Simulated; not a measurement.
# Ge3Cd3Lu3, PBE with spin-orbit coupling: a self-consistent calculation at fixed positions

Program: an electronic-structure code (development build), plane waves with its own PAW datasets. The cell is a known structure type with other elements put in, at an estimated volume. It was generated, and needn't be a real material.

## Input

Lengths are in Å, energies in eV and positions fractional. Keys for the starting density, mixing and convergence are left out.

```yaml
crystal:
  lattice:
    - [2.493481, 4.318832, 0.0]
    - [-2.493481, 4.318832, 0.0]
    - [0.0, 0.0, 10.918621]
  atoms:
    - { symbol: Ge, position: [0.0, 0.0, 0.0] }
    - { symbol: Cd, position: [0.0, 0.0, 0.29483] }
    - { symbol: Cd, position: [0.0, 0.0, 0.70517] }
    - { symbol: Lu, position: [0.3333, 0.3334, 0.5] }
    - { symbol: Cd, position: [0.6667, 0.6666, 0.0] }
    - { symbol: Lu, position: [0.3333, 0.3334, 0.16] }
    - { symbol: Lu, position: [0.3334, 0.3333, 0.84] }
    - { symbol: Ge, position: [0.6667, 0.6666, 0.36328] }
    - { symbol: Ge, position: [0.6666, 0.6667, 0.63672] }
kpoints:
  mp_grid: { grid: [4, 4, 2], shift: [0.0, 0.0, 0.5] }
magnetization:
  noncollinear: true
  spin_orbit: true
scf:
  occupations: { method: fermi_dirac }
hamiltonian:
  pseudopotentials: { kind: paw_fr }
  xc: pbe
basis:
  ecutwfc: 420
```

## Result

- Free energy: -81906.9911 eV per cell, -9100.7768 eV per atom (its zero depends on the PAW datasets)
- Energy extrapolated to zero smearing: -81906.8812 eV per cell
- Valence electrons: 177
- k-points at the start of the run: 16
- Spin: spinor wavefunctions, with every site's spin moment under 0.01 μB

Electrons near each atom are the smooth valence density's integral over a sphere (radii in Å: Ge 1.40, Cd 1.40, Lu 1.40). The spheres may overlap, only waves up to 11 Å⁻¹ are summed, and the values aren't ionic charges.

| Atom | Electrons |
|---|---|
| Ge 1 | 12.69 |
| Cd 2 | 18.73 |
| Cd 3 | 18.73 |
| Lu 4 | 22.69 |
| Cd 5 | 18.69 |
| Lu 6 | 22.70 |
| Lu 7 | 22.70 |
| Ge 8 | 12.68 |
| Ge 9 | 12.68 |

Long-wave Fourier components of the smooth valence density, as its integral over the cell times exp(-iG·r), in electrons:

| h k l | d, Å | Re | Im |
|---|---|---|---|
| 0 0 1 | 10.919 | 6.16 | 0.00 |
| 0 0 2 | 5.459 | -0.23 | 0.00 |
| 0 1 0 | 4.319 | -6.01 | -18.6 |
| 1 0 0 | 4.319 | -5.98 | -18.6 |
| 1 1 0 | 4.319 | -5.97 | 18.6 |
| 0 1 1 | 4.016 | 1.05 | -0.17 |
| 0 1 -1 | 4.016 | 1.05 | -0.20 |
| 1 0 1 | 4.016 | 1.05 | -0.19 |
| 1 0 -1 | 4.016 | 1.05 | -0.16 |
| 1 1 1 | 4.016 | 1.05 | 0.18 |
| 1 1 -1 | 4.016 | 1.05 | 0.18 |
| 0 0 3 | 3.639 | 10.1 | 0.00 |
| 0 1 2 | 3.387 | -21.3 | 7.56 |
| 0 1 -2 | 3.387 | -21.3 | 7.55 |

This state isn't known to be the ground state.
